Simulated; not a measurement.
# Fe2Si4Er4, r2SCAN: a self-consistent calculation at fixed positions

Program: an electronic-structure code (development build), plane waves with its own PAW datasets. The cell is strained, with displaced atoms. It was generated, and needn't be a real material.

## Input

Lengths are in Å, energies in eV and positions fractional. Keys for the starting density, mixing and convergence are left out.

```yaml
crystal:
  lattice:
    - [-0.019144, 4.136317, 0.04701]
    - [5.168527, -2.092326, -0.091976]
    - [-0.372733, 1.971413, -8.900415]
  atoms:
    - { symbol: Fe, position: [0.168469, 0.845903, 0.347225] }
    - { symbol: Fe, position: [0.6191, 0.060002, 0.653517] }
    - { symbol: Si, position: [0.269484, 0.20949, 0.577086] }
    - { symbol: Si, position: [0.688247, 0.737409, 0.44398] }
    - { symbol: Si, position: [0.607014, 0.903942, 0.876688] }
    - { symbol: Si, position: [0.488694, 0.14991, 0.123915] }
    - { symbol: Er, position: [0.946454, 0.652412, 0.693043] }
    - { symbol: Er, position: [0.0545, 0.291095, 0.312897] }
    - { symbol: Er, position: [0.168749, 0.275579, 0.898217] }
    - { symbol: Er, position: [0.802704, 0.795317, 0.100954] }
kpoints:
  mp_grid: { grid: [5, 4, 2], shift: [0.0, 0.0, 0.5] }
magnetization:
  spin_polarized: false
scf:
  occupations: { method: gaussian, width: 0.0487 }
  lower_state_search: standard
hamiltonian:
  pseudopotentials: { kind: paw }
  xc: r2scan
basis:
  ecutwfc: 500
```

## Result

- Free energy: -59914.3027 eV per cell, -5991.4303 eV per atom (its zero depends on the PAW datasets)
- Energy extrapolated to zero smearing: -59914.2421 eV per cell
- Valence electrons: 136
- k-points at the start of the run: 20
- Spin: not polarised

Electrons near each atom are the smooth valence density's integral over a sphere (radii in Å: Fe 1.40, Si 1.40, Er 1.40). The spheres may overlap, only waves up to 11 Å⁻¹ are summed, and the values aren't ionic charges.

| Atom | Electrons |
|---|---|
| Fe 1 | 16.11 |
| Fe 2 | 16.05 |
| Si 3 | 3.51 |
| Si 4 | 4.06 |
| Si 5 | 3.77 |
| Si 6 | 3.60 |
| Er 7 | 20.08 |
| Er 8 | 20.12 |
| Er 9 | 20.16 |
| Er 10 | 20.18 |

Long-wave Fourier components of the smooth valence density, as its integral over the cell times exp(-iG·r), in electrons:

| h k l | d, Å | Re | Im |
|---|---|---|---|
| 0 0 1 | 8.926 | -0.85 | 0.82 |
| 0 1 0 | 5.157 | 12.4 | 2.61 |
| 0 1 -1 | 4.520 | -6.54 | 2.17 |
| 0 0 2 | 4.463 | -21.9 | 0.61 |
| 0 1 1 | 4.413 | 1.57 | -8.16 |
| 1 -1 0 | 3.773 | 10.8 | 3.22 |
| 1 0 0 | 3.764 | 37.4 | -0.35 |
| 1 -1 1 | 3.757 | 39.0 | -1.11 |
| 1 0 1 | 3.717 | -8.71 | -7.27 |
| 0 1 -2 | 3.422 | -26.3 | 7.19 |
| 0 1 2 | 3.330 | 33.8 | -8.16 |
| 1 0 -1 | 3.264 | 7.73 | 13.4 |
| 1 -1 -1 | 3.249 | 21.4 | 21.9 |
| 1 -1 2 | 3.218 | -1.51 | 11.5 |

This state isn't known to be the ground state.
